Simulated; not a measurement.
# Sc2Co4, PBE: a self-consistent calculation at fixed positions

Program: an electronic-structure code (development build), plane waves with its own PAW datasets. The cell is strained, with displaced atoms. It was generated, and needn't be a real material.

## Input

Lengths are in Å, energies in eV and positions fractional. Keys for the starting density, mixing and convergence are left out.

```yaml
crystal:
  lattice:
    - [0.073106, 3.375734, 3.522832]
    - [3.501857, 0.016287, 3.579651]
    - [3.46456, 3.395257, 0.053583]
  atoms:
    - { symbol: Sc, position: [0.981755, 0.048592, 0.941891] }
    - { symbol: Sc, position: [0.245298, 0.280468, 0.242801] }
    - { symbol: Co, position: [0.529595, 0.667934, 0.629553] }
    - { symbol: Co, position: [0.127367, 0.630049, 0.602802] }
    - { symbol: Co, position: [0.583224, 0.598253, 0.125187] }
    - { symbol: Co, position: [0.615227, 0.079605, 0.699622] }
kpoints:
  mp_grid: { grid: [5, 5, 5], shift: [0.0, 0.0, 0.5] }
magnetization:
  spin_polarized: false
scf:
  occupations: { method: fermi_dirac }
  lower_state_search: "off"
hamiltonian:
  pseudopotentials: { kind: paw }
  xc: pbe
basis:
  ecutwfc: 420
```

## Result

- Free energy: -24777.0858 eV per cell, -4129.5143 eV per atom (its zero depends on the PAW datasets)
- Energy extrapolated to zero smearing: -24776.9472 eV per cell
- Valence electrons: 90
- k-points at the start of the run: 63
- Spin: not polarised

Electrons near each atom are the smooth valence density's integral over a sphere (radii in Å: Sc 1.40, Co 1.39). The spheres may overlap, only waves up to 11 Å⁻¹ are summed, and the values aren't ionic charges.

| Atom | Electrons |
|---|---|
| Sc 1 | 9.83 |
| Sc 2 | 9.83 |
| Co 3 | 17.08 |
| Co 4 | 17.10 |
| Co 5 | 17.02 |
| Co 6 | 16.99 |

Long-wave Fourier components of the smooth valence density, as its integral over the cell times exp(-iG·r), in electrons:

| h k l | d, Å | Re | Im |
|---|---|---|---|
| 1 1 1 | 4.035 | -10.0 | -11.4 |
| 0 1 0 | 4.009 | -9.92 | 14.1 |
| 0 0 1 | 3.955 | -7.82 | 17.3 |
| 1 0 0 | 3.924 | -19.0 | 2.04 |
| 1 1 0 | 3.523 | 6.08 | 0.96 |
| 0 1 1 | 3.445 | -2.24 | 1.72 |
| 1 0 1 | 3.377 | -3.97 | 5.37 |
| 1 2 1 | 2.503 | 8.43 | 2.57 |
| 0 1 -1 | 2.439 | 11.8 | -18.5 |
| 2 1 1 | 2.437 | 11.7 | -2.19 |
| 1 0 -1 | 2.425 | 6.95 | 9.58 |
| 1 1 2 | 2.425 | 8.71 | -8.96 |
| 1 -1 0 | 2.399 | 5.89 | 14.9 |
| 2 2 1 | 2.132 | 19.1 | -18.8 |

This state isn't known to be the ground state.
